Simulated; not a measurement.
# RuSe3N, PBE: a self-consistent calculation at fixed positions

Program: an electronic-structure code (development build), plane waves with its own PAW datasets. The cell is a known structure type with other elements put in, then strained and with its atoms displaced. It was generated, and needn't be a real material.

## Input

Lengths are in Å, energies in eV and positions fractional. Keys for the starting density, mixing and convergence are left out.

```yaml
crystal:
  lattice:
    - [4.674249, 0.00128, -0.046352]
    - [0.00128, 4.397385, -0.048183]
    - [-0.046352, -0.048183, 4.53262]
  atoms:
    - { symbol: Ru, position: [0.971665, 0.040238, 0.981965] }
    - { symbol: Se, position: [0.997586, 0.520375, 0.504882] }
    - { symbol: Se, position: [0.510397, 0.018288, 0.493159] }
    - { symbol: Se, position: [0.511409, 0.503293, 0.024484] }
    - { symbol: "N", position: [0.555473, 0.498034, 0.482845] }
kpoints:
  mp_grid: { grid: [4, 4, 4], shift: [0.0, 0.0, 0.0] }
magnetization:
  spin_polarized: false
scf:
  occupations: { method: fermi_dirac }
  lower_state_search: "off"
hamiltonian:
  pseudopotentials: { kind: paw }
  xc: pbe
basis:
  ecutwfc: 420
```

## Result

- Free energy: -22663.8354 eV per cell, -4532.7671 eV per atom (its zero depends on the PAW datasets)
- Energy extrapolated to zero smearing: -22663.7640 eV per cell
- Valence electrons: 69
- k-points at the start of the run: 36
- Spin: not polarised

Electrons near each atom are the smooth valence density's integral over a sphere (radii in Å: Ru 1.40, Se 1.40, N 1.02). The spheres may overlap, only waves up to 11 Å⁻¹ are summed, and the values aren't ionic charges.

| Atom | Electrons |
|---|---|
| Ru 1 | 14.52 |
| Se 2 | 14.81 |
| Se 3 | 14.81 |
| Se 4 | 14.80 |
| N 5 | 4.73 |

Long-wave Fourier components of the smooth valence density, as its integral over the cell times exp(-iG·r), in electrons:

| h k l | d, Å | Re | Im |
|---|---|---|---|
| 1 0 0 | 4.673 | -4.57 | 5.72 |
| 0 0 1 | 4.531 | -4.87 | -1.18 |
| 0 1 0 | 4.397 | -5.02 | -2.73 |
| 1 0 -1 | 3.286 | 2.03 | -3.51 |
| 1 0 1 | 3.221 | 2.09 | 4.58 |
| 1 1 0 | 3.203 | 2.29 | 0.36 |
| 1 -1 0 | 3.202 | 1.27 | 0.36 |
| 0 1 -1 | 3.190 | 1.79 | -4.78 |
| 0 1 1 | 3.122 | 2.14 | -0.03 |
| 1 1 -1 | 2.652 | 35.0 | -2.71 |
| 1 -1 1 | 2.617 | 33.4 | 5.12 |
| 1 -1 -1 | 2.613 | 34.4 | 6.68 |
| 1 1 1 | 2.580 | 34.0 | -4.08 |
| 2 0 0 | 2.337 | 35.6 | -1.26 |

This state isn't known to be the ground state.
